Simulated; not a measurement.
# F8Be6Sr2, a composed functional: a self-consistent calculation at fixed positions

Program: an electronic-structure code (development build), plane waves with its own PAW datasets. The cell is a known structure type with other elements put in, at an estimated volume, with no exact symmetry. It was generated, and needn't be a real material.

## Input

Lengths are in Å, energies in eV and positions fractional. Keys for the starting density, mixing and convergence are left out.

```yaml
crystal:
  lattice:
    - [4.92341794, 0.07966461, -0.02886455]
    - [-2.39271766, 4.14425354, -0.01372123]
    - [-0.05608198, -0.06316204, 9.26580571]
  atoms:
    - { symbol: F, position: [0.660559, 0.324749, 0.249842] }
    - { symbol: F, position: [0.345075, 0.66501, 0.75942] }
    - { symbol: Be, position: [0.014373, 0.99116, 0.001909] }
    - { symbol: Be, position: [0.001066, 0.999501, 0.486538] }
    - { symbol: F, position: [0.66983, 0.007542, 0.005736] }
    - { symbol: F, position: [0.342626, 0.31114, 0.497977] }
    - { symbol: F, position: [0.973307, 0.666059, 0.999423] }
    - { symbol: F, position: [0.664152, 0.033484, 0.501941] }
    - { symbol: F, position: [0.316336, 0.341028, 0.986079] }
    - { symbol: F, position: [0.003592, 0.657449, 0.50004] }
    - { symbol: Sr, position: [0.318498, 0.631925, 0.253742] }
    - { symbol: Sr, position: [0.672701, 0.331898, 0.744381] }
    - { symbol: Be, position: [0.305241, 0.646817, 0.574466] }
    - { symbol: Be, position: [0.321496, 0.644312, 0.920965] }
    - { symbol: Be, position: [0.675192, 0.331182, 0.072832] }
    - { symbol: Be, position: [0.681971, 0.307911, 0.434242] }
kpoints:
  mp_grid: { grid: [4, 4, 2], shift: [0.5, 0.0, 0.5] }
magnetization:
  spin_polarized: false
scf:
  occupations: { method: fermi_dirac }
  lower_state_search: "off"
hamiltonian:
  pseudopotentials: { kind: paw }
  xc: { exchange: slater, correlation: pbe }
basis:
  ecutwfc: 420
```

## Result

- Free energy: -13589.3138 eV per cell, -849.3321 eV per atom (its zero depends on the PAW datasets)
- Energy extrapolated to zero smearing: -13589.2069 eV per cell
- Valence electrons: 88
- k-points at the start of the run: 16
- Spin: not polarised

Electrons near each atom are the smooth valence density's integral over a sphere (radii in Å: F 0.96, Be 1.31, Sr 1.40). The spheres may overlap, only waves up to 11 Å⁻¹ are summed, and the values aren't ionic charges.

| Atom | Electrons |
|---|---|
| F 1 | 6.71 |
| F 2 | 6.75 |
| Be 3 | 4.15 |
| Be 4 | 3.27 |
| F 5 | 6.72 |
| F 6 | 6.74 |
| F 7 | 6.78 |
| F 8 | 6.80 |
| F 9 | 6.77 |
| F 10 | 6.76 |
| Sr 11 | 8.10 |
| Sr 12 | 8.11 |
| Be 13 | 2.88 |
| Be 14 | 4.10 |
| Be 15 | 3.36 |
| Be 16 | 4.49 |

Long-wave Fourier components of the smooth valence density, as its integral over the cell times exp(-iG·r), in electrons:

| h k l | d, Å | Re | Im |
|---|---|---|---|
| 0 0 1 | 9.265 | -0.22 | 0.31 |
| 0 0 2 | 4.632 | 15.4 | 1.38 |
| 1 0 0 | 4.303 | -11.4 | 0.58 |
| 1 -1 0 | 4.182 | -12.3 | -0.42 |
| 0 1 0 | 4.182 | -12.7 | -3.17 |
| 1 0 -1 | 3.928 | -0.23 | 0.93 |
| 1 0 1 | 3.878 | 1.86 | -0.33 |
| 0 1 -1 | 3.831 | 1.11 | 2.06 |
| 1 -1 -1 | 3.817 | 3.44 | 2.16 |
| 1 -1 1 | 3.807 | 1.21 | 2.32 |
| 0 1 1 | 3.793 | -2.30 | 2.23 |
| 1 0 -2 | 3.180 | 8.33 | 1.15 |
| 1 0 2 | 3.126 | 13.2 | 0.36 |
| 0 1 -2 | 3.125 | 11.3 | 0.31 |

This state isn't known to be the ground state.
